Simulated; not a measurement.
# Fe4S8, PBE: a self-consistent calculation at fixed positions

Program: an electronic-structure code (development build), plane waves with its own PAW datasets. The cell is a known structure type with other elements put in, then strained and with its atoms displaced. It was generated, and needn't be a real material.

## Input

Lengths are in Å, energies in eV and positions fractional. Keys for the starting density, mixing and convergence are left out.

```yaml
crystal:
  lattice:
    - [5.526445, -0.005793, -0.031082]
    - [-0.005793, 5.547475, -0.027048]
    - [-0.031082, -0.027048, 5.487205]
  atoms:
    - { symbol: Fe, position: [0.984207, 0.002782, 0.009498] }
    - { symbol: Fe, position: [0.47919, 0.973608, 0.490427] }
    - { symbol: Fe, position: [0.460553, 0.482758, 0.00352] }
    - { symbol: Fe, position: [0.010244, 0.475777, 0.507545] }
    - { symbol: S, position: [0.414584, 0.372744, 0.39389] }
    - { symbol: S, position: [0.079691, 0.632667, 0.873565] }
    - { symbol: S, position: [0.889426, 0.095815, 0.614398] }
    - { symbol: S, position: [0.629058, 0.900382, 0.153873] }
    - { symbol: S, position: [0.626523, 0.628364, 0.611303] }
    - { symbol: S, position: [0.840195, 0.393735, 0.152281] }
    - { symbol: S, position: [0.143287, 0.878208, 0.406651] }
    - { symbol: S, position: [0.373086, 0.10825, 0.909573] }
kpoints:
  mp_grid: { grid: [3, 3, 4], shift: [0.0, 0.0, 0.5] }
magnetization:
  spin_polarized: false
scf:
  occupations: { method: fermi_dirac }
  lower_state_search: "off"
hamiltonian:
  pseudopotentials: { kind: paw }
  xc: pbe
basis:
  ecutwfc: 420
```

## Result

- Free energy: -25141.7427 eV per cell, -2095.1452 eV per atom (its zero depends on the PAW datasets)
- Energy extrapolated to zero smearing: -25141.6987 eV per cell
- Valence electrons: 112
- k-points at the start of the run: 18
- Spin: not polarised

Electrons near each atom are the smooth valence density's integral over a sphere (radii in Å: Fe 1.40, S 1.32). The spheres may overlap, only waves up to 11 Å⁻¹ are summed, and the values aren't ionic charges.

| Atom | Electrons |
|---|---|
| Fe 1 | 16.21 |
| Fe 2 | 16.81 |
| Fe 3 | 16.06 |
| Fe 4 | 16.23 |
| S 5 | 5.53 |
| S 6 | 5.47 |
| S 7 | 5.50 |
| S 8 | 5.62 |
| S 9 | 5.51 |
| S 10 | 5.44 |
| S 11 | 5.72 |
| S 12 | 5.48 |

Long-wave Fourier components of the smooth valence density, as its integral over the cell times exp(-iG·r), in electrons:

| h k l | d, Å | Re | Im |
|---|---|---|---|
| 0 1 0 | 5.547 | 1.35 | -0.66 |
| 1 0 0 | 5.526 | -0.17 | -2.94 |
| 0 0 1 | 5.487 | -1.97 | -2.55 |
| 0 1 -1 | 3.920 | 1.37 | -0.74 |
| 1 -1 0 | 3.919 | 0.11 | 3.19 |
| 1 0 -1 | 3.916 | -0.87 | -2.56 |
| 1 1 0 | 3.911 | -0.01 | 0.55 |
| 0 1 1 | 3.882 | -0.87 | -4.16 |
| 1 0 1 | 3.872 | 1.79 | 3.72 |
| 1 1 -1 | 3.207 | 37.6 | 11.0 |
| 1 -1 -1 | 3.191 | 38.6 | -1.52 |
| 1 -1 1 | 3.188 | 38.4 | -0.64 |
| 1 1 1 | 3.162 | 36.3 | 9.20 |
| 0 2 0 | 2.774 | 44.5 | 8.96 |

This state isn't known to be the ground state.
